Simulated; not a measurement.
# Bi2Mg2Ba, a composed functional: a self-consistent calculation at fixed positions

Program: an electronic-structure code (development build), plane waves with its own PAW datasets. The cell is strained, with displaced atoms. It was generated, and needn't be a real material.

## Input

Lengths are in Å, energies in eV and positions fractional. Keys for the starting density, mixing and convergence are left out.

```yaml
crystal:
  lattice:
    - [2.365856, 4.099907, 0.021725]
    - [-2.356673, 4.094605, -0.00667]
    - [0.048026, 0.014702, 8.131258]
  atoms:
    - { symbol: Bi, position: [0.298437, 0.371497, 0.261807] }
    - { symbol: Bi, position: [0.618113, 0.676911, 0.726033] }
    - { symbol: Mg, position: [0.401945, 0.242501, 0.61727] }
    - { symbol: Mg, position: [0.599695, 0.737238, 0.362287] }
    - { symbol: Ba, position: [0.939516, 0.008671, 0.996345] }
kpoints:
  mp_grid: { grid: [5, 5, 3], shift: [0.5, 0.0, 0.5] }
magnetization:
  spin_polarized: false
scf:
  occupations: { method: cold, width: 0.0592 }
  lower_state_search: "off"
hamiltonian:
  pseudopotentials: { kind: paw }
  xc: { exchange: r2scan, correlation: pbesol }
basis:
  ecutwfc: 500
```

## Result

- Free energy: -34686.3510 eV per cell, -6937.2702 eV per atom (its zero depends on the PAW datasets)
- Energy extrapolated to zero smearing: -34686.3510 eV per cell
- Valence electrons: 60
- k-points at the start of the run: 38
- Spin: not polarised

Electrons near each atom are the smooth valence density's integral over a sphere (radii in Å: Bi 1.40, Mg 1.40, Ba 1.40). The spheres may overlap, only waves up to 11 Å⁻¹ are summed, and the values aren't ionic charges.

| Atom | Electrons |
|---|---|
| Bi 1 | 13.14 |
| Bi 2 | 13.16 |
| Mg 3 | 8.99 |
| Mg 4 | 8.91 |
| Ba 5 | 7.38 |

Long-wave Fourier components of the smooth valence density, as the integral over the cell of the density times exp(-iG·r), in electrons:

| h k l | d, Å | Re | Im |
|---|---|---|---|
| 0 0 1 | 8.131 | -7.68 | -0.74 |
| 1 1 0 | 4.097 | -12.1 | 0.27 |
| 1 0 0 | 4.095 | -18.9 | -0.91 |
| 0 1 0 | 4.088 | -6.88 | 1.55 |
| 0 0 2 | 4.065 | -15.7 | -1.39 |
| 1 0 1 | 3.676 | 4.92 | -1.73 |
| 0 1 -1 | 3.665 | 10.5 | -3.61 |
| 1 1 1 | 3.664 | 19.8 | 3.98 |
| 1 1 -1 | 3.654 | 2.62 | 0.09 |
| 1 0 -1 | 3.640 | 23.4 | 5.27 |
| 0 1 1 | 3.640 | 1.26 | 2.90 |
| 1 0 2 | 2.903 | 5.46 | 3.99 |
| 0 1 -2 | 2.895 | 22.7 | -2.51 |
| 1 1 2 | 2.891 | 17.0 | 3.77 |

This state isn't known to be the ground state.
